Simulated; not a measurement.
# As2Au2O7, PBE: a self-consistent calculation at fixed positions

Program: an electronic-structure code (development build), plane waves with its own PAW datasets. The cell is a known structure type with other elements put in, then strained and with its atoms displaced. It was generated, and needn't be a real material.

## Input

Lengths are in Å, energies in eV and positions fractional. Keys for the starting density, mixing and convergence are left out.

```yaml
crystal:
  lattice:
    - [3.328895, 4.466773, -0.071191]
    - [3.626112, -4.695739, -0.067597]
    - [1.186427, -0.033965, -4.982619]
  atoms:
    - { symbol: As, position: [0.770886, 0.760783, 0.423496] }
    - { symbol: As, position: [0.196332, 0.219006, 0.585164] }
    - { symbol: Au, position: [0.692789, 0.29672, 0.01023] }
    - { symbol: Au, position: [0.315652, 0.713355, 0.992818] }
    - { symbol: O, position: [0.621799, 0.605136, 0.720492] }
    - { symbol: O, position: [0.410108, 0.411091, 0.25713] }
    - { symbol: O, position: [0.964411, 0.978723, 0.511597] }
    - { symbol: O, position: [0.58303, 0.917941, 0.238948] }
    - { symbol: O, position: [0.072654, 0.390104, 0.817599] }
    - { symbol: O, position: [0.411657, 0.063916, 0.795195] }
    - { symbol: O, position: [0.963423, 0.619865, 0.228861] }
kpoints:
  mp_grid: { grid: [4, 3, 4], shift: [0.0, 0.0, 0.0] }
magnetization:
  spin_polarized: false
scf:
  occupations: { method: fermi_dirac }
  lower_state_search: "off"
hamiltonian:
  pseudopotentials: { kind: paw }
  xc: pbe
basis:
  ecutwfc: 420
```

## Result

- Free energy: -39969.3078 eV per cell, -3633.5734 eV per atom (its zero depends on the PAW datasets)
- Energy extrapolated to zero smearing: -39969.2332 eV per cell
- Valence electrons: 110
- k-points at the start of the run: 26
- Spin: not polarised

Electrons near each atom are the smooth valence density's integral over a sphere (radii in Å: As 1.40, Au 1.40, O 0.95). The spheres may overlap, only waves up to 11 Å⁻¹ are summed, and the values aren't ionic charges.

| Atom | Electrons |
|---|---|
| As 1 | 16.51 |
| As 2 | 14.75 |
| Au 3 | 17.70 |
| Au 4 | 17.80 |
| O 5 | 5.80 |
| O 6 | 5.56 |
| O 7 | 5.96 |
| O 8 | 5.59 |
| O 9 | 5.59 |
| O 10 | 5.53 |
| O 11 | 5.65 |

Long-wave Fourier components of the smooth valence density, as its integral over the cell times exp(-iG·r), in electrons:

| h k l | d, Å | Re | Im |
|---|---|---|---|
| 0 1 0 | 5.591 | -7.02 | 2.51 |
| 1 0 0 | 5.260 | -8.58 | 1.72 |
| 0 0 1 | 4.958 | 7.68 | -0.03 |
| 1 -1 0 | 4.574 | 4.74 | 1.40 |
| 0 1 1 | 4.161 | -0.04 | -0.91 |
| 1 0 1 | 4.027 | -4.03 | -1.66 |
| 0 1 -1 | 3.379 | -26.6 | -4.10 |
| 1 -1 1 | 3.366 | -47.6 | 0.87 |
| 1 1 0 | 3.362 | -5.02 | -2.88 |
| 1 -1 -1 | 3.357 | -44.6 | -2.24 |
| 1 0 -1 | 3.297 | -29.2 | -4.84 |
| 1 1 1 | 3.177 | 47.9 | -1.07 |
| 1 -2 0 | 2.846 | 12.3 | 0.67 |
| 0 2 0 | 2.795 | -23.8 | 0.21 |

This state isn't known to be the ground state.
